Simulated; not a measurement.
# Ge2HgS4, a composed functional: a self-consistent calculation at fixed positions

Program: an electronic-structure code (development build), plane waves with its own PAW datasets. The cell is a known structure type with other elements put in, at an estimated volume. It was generated, and needn't be a real material.

## Input

Lengths are in Å, energies in eV and positions fractional. Keys for the starting density, mixing and convergence are left out.

```yaml
crystal:
  lattice:
    - [0.0, 5.539364, 0.0]
    - [5.539364, 0.0, 0.0]
    - [2.769682, 2.769682, -5.178013]
  atoms:
    - { symbol: Ge, position: [0.5, 0.5, 0.0] }
    - { symbol: Hg, position: [0.0, 0.0, 0.0] }
    - { symbol: Ge, position: [0.75, 0.25, 0.5] }
    - { symbol: S, position: [0.397, 0.417, 0.726] }
    - { symbol: S, position: [0.583, 0.123, 0.274] }
    - { symbol: S, position: [0.877, 0.857, 0.726] }
    - { symbol: S, position: [0.143, 0.603, 0.274] }
kpoints:
  mp_grid: { grid: [4, 4, 4], shift: [0.0, 0.0, 0.5] }
magnetization:
  spin_polarized: false
scf:
  occupations: { method: fermi_dirac }
  lower_state_search: "off"
hamiltonian:
  pseudopotentials: { kind: paw }
  xc: { exchange: { b88: 0.85, rpbe: 0.15 }, correlation: pbesol }
basis:
  ecutwfc: 420
```

## Result

- Free energy: -26121.0227 eV per cell, -3731.5747 eV per atom (its zero depends on the PAW datasets)
- Energy extrapolated to zero smearing: -26120.9644 eV per cell
- Valence electrons: 72
- k-points at the start of the run: 12
- Spin: not polarised

Electrons near each atom are the smooth valence density's integral over a sphere (radii in Å: Ge 1.40, Hg 1.40, S 1.32). The spheres may overlap, only waves up to 11 Å⁻¹ are summed, and the values aren't ionic charges.

| Atom | Electrons |
|---|---|
| Ge 1 | 13.19 |
| Hg 2 | 18.64 |
| Ge 3 | 13.07 |
| S 4 | 5.36 |
| S 5 | 5.36 |
| S 6 | 5.36 |
| S 7 | 5.36 |

Long-wave Fourier components of the smooth valence density, as its integral over the cell times exp(-iG·r), in electrons:

| h k l | d, Å | Re | Im |
|---|---|---|---|
| 0 0 1 | 5.178 | 14.0 | 0.00 |
| 0 1 0 | 4.885 | 3.24 | -10.9 |
| 0 1 1 | 4.885 | 3.24 | 10.9 |
| 1 0 0 | 4.885 | 3.24 | 10.9 |
| 1 0 1 | 4.885 | 3.24 | -10.9 |
| 1 1 1 | 3.917 | 14.9 | 0.00 |
| 1 -1 0 | 3.917 | 14.9 | 0.00 |
| 1 1 0 | 3.124 | 32.5 | 10.9 |
| 1 1 2 | 3.124 | 32.5 | -10.9 |
| 1 -1 1 | 3.124 | 32.5 | 10.9 |
| 1 -1 -1 | 3.124 | 32.5 | -10.9 |
| 0 1 2 | 2.930 | 3.89 | -9.73 |
| 0 1 -1 | 2.930 | 3.89 | 9.73 |
| 1 0 2 | 2.930 | 3.89 | 9.73 |

This state isn't known to be the ground state.
